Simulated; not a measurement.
# Ba4Bi4Zn2, a composed functional: a self-consistent calculation at fixed positions

Program: an electronic-structure code (development build), plane waves with its own PAW datasets. The cell matches entry 4315627 of the Crystallography Open Database, at 1.003 times its volume per atom.

## Input

Lengths are in Å, energies in eV and positions fractional. Keys for the starting density, mixing and convergence are left out.

```yaml
crystal:
  lattice:
    - [0.0, 0.0, 7.095162]
    - [7.168726, -3.643164, 3.547581]
    - [7.168726, 3.643164, -3.547581]
  atoms:
    - { symbol: Ba, position: [0.29327, 0.07086, 0.6574] }
    - { symbol: Ba, position: [0.70673, 0.92914, 0.3426] }
    - { symbol: Ba, position: [0.20673, 0.6574, 0.07086] }
    - { symbol: Ba, position: [0.79327, 0.3426, 0.92914] }
    - { symbol: Bi, position: [0.28871, 0.82502, 0.40244] }
    - { symbol: Bi, position: [0.71129, 0.17498, 0.59756] }
    - { symbol: Bi, position: [0.21129, 0.40244, 0.82502] }
    - { symbol: Bi, position: [0.78871, 0.59756, 0.17498] }
    - { symbol: Zn, position: [0.25, 0.5, 0.5] }
    - { symbol: Zn, position: [0.75, 0.5, 0.5] }
kpoints:
  mp_grid: { grid: [4, 3, 3], shift: [0.5, 0.5, 0.5] }
magnetization:
  spin_polarized: false
scf:
  occupations: { method: fermi_dirac }
  lower_state_search: "off"
hamiltonian:
  pseudopotentials: { kind: paw }
  xc:
    exchange: { pbe: { weight: 1.0, kappa: 1.069, mu: 0.1183 } }
    correlation: { pbe: { weight: 1.0, beta: 0.0431 } }
basis:
  ecutwfc: 420
```

## Result

- Free energy: -78960.6904 eV per cell, -7896.0690 eV per atom (its zero depends on the PAW datasets)
- Energy extrapolated to zero smearing: -78960.6775 eV per cell
- Valence electrons: 124
- k-points at the start of the run: 12
- Spin: not polarised

Electrons near each atom are the smooth valence density's integral over a sphere (radii in Å: Ba 1.40, Bi 1.40, Zn 1.40). The spheres may overlap, only waves up to 11 Å⁻¹ are summed, and the values aren't ionic charges.

| Atom | Electrons |
|---|---|
| Ba 1 | 7.35 |
| Ba 2 | 7.35 |
| Ba 3 | 7.35 |
| Ba 4 | 7.35 |
| Bi 5 | 12.96 |
| Bi 6 | 12.96 |
| Bi 7 | 12.96 |
| Bi 8 | 12.96 |
| Zn 9 | 11.18 |
| Zn 10 | 11.18 |

Long-wave Fourier components of the smooth valence density, as its integral over the cell times exp(-iG·r), in electrons:

| h k l | d, Å | Re | Im |
|---|---|---|---|
| 0 1 1 | 7.169 | 25.5 | 0.00 |
| 0 0 1 | 6.496 | -26.0 | 0.00 |
| 0 1 0 | 6.496 | -26.0 | 0.00 |
| 1 0 -2 | 4.147 | -20.0 | 0.00 |
| 1 1 1 | 4.147 | -20.0 | 0.00 |
| 1 2 0 | 4.147 | 20.0 | 0.00 |
| 1 -1 -1 | 4.147 | 20.0 | 0.00 |
| 0 1 2 | 3.996 | -18.2 | 0.00 |
| 0 2 1 | 3.996 | -18.2 | 0.00 |
| 0 1 -1 | 3.643 | -31.1 | 0.00 |
| 0 2 2 | 3.584 | -35.1 | 0.00 |
| 2 1 -1 | 3.548 | 37.0 | 0.00 |
| 0 0 2 | 3.248 | 15.0 | 0.00 |
| 0 2 0 | 3.248 | 15.0 | 0.00 |

This state isn't known to be the ground state.
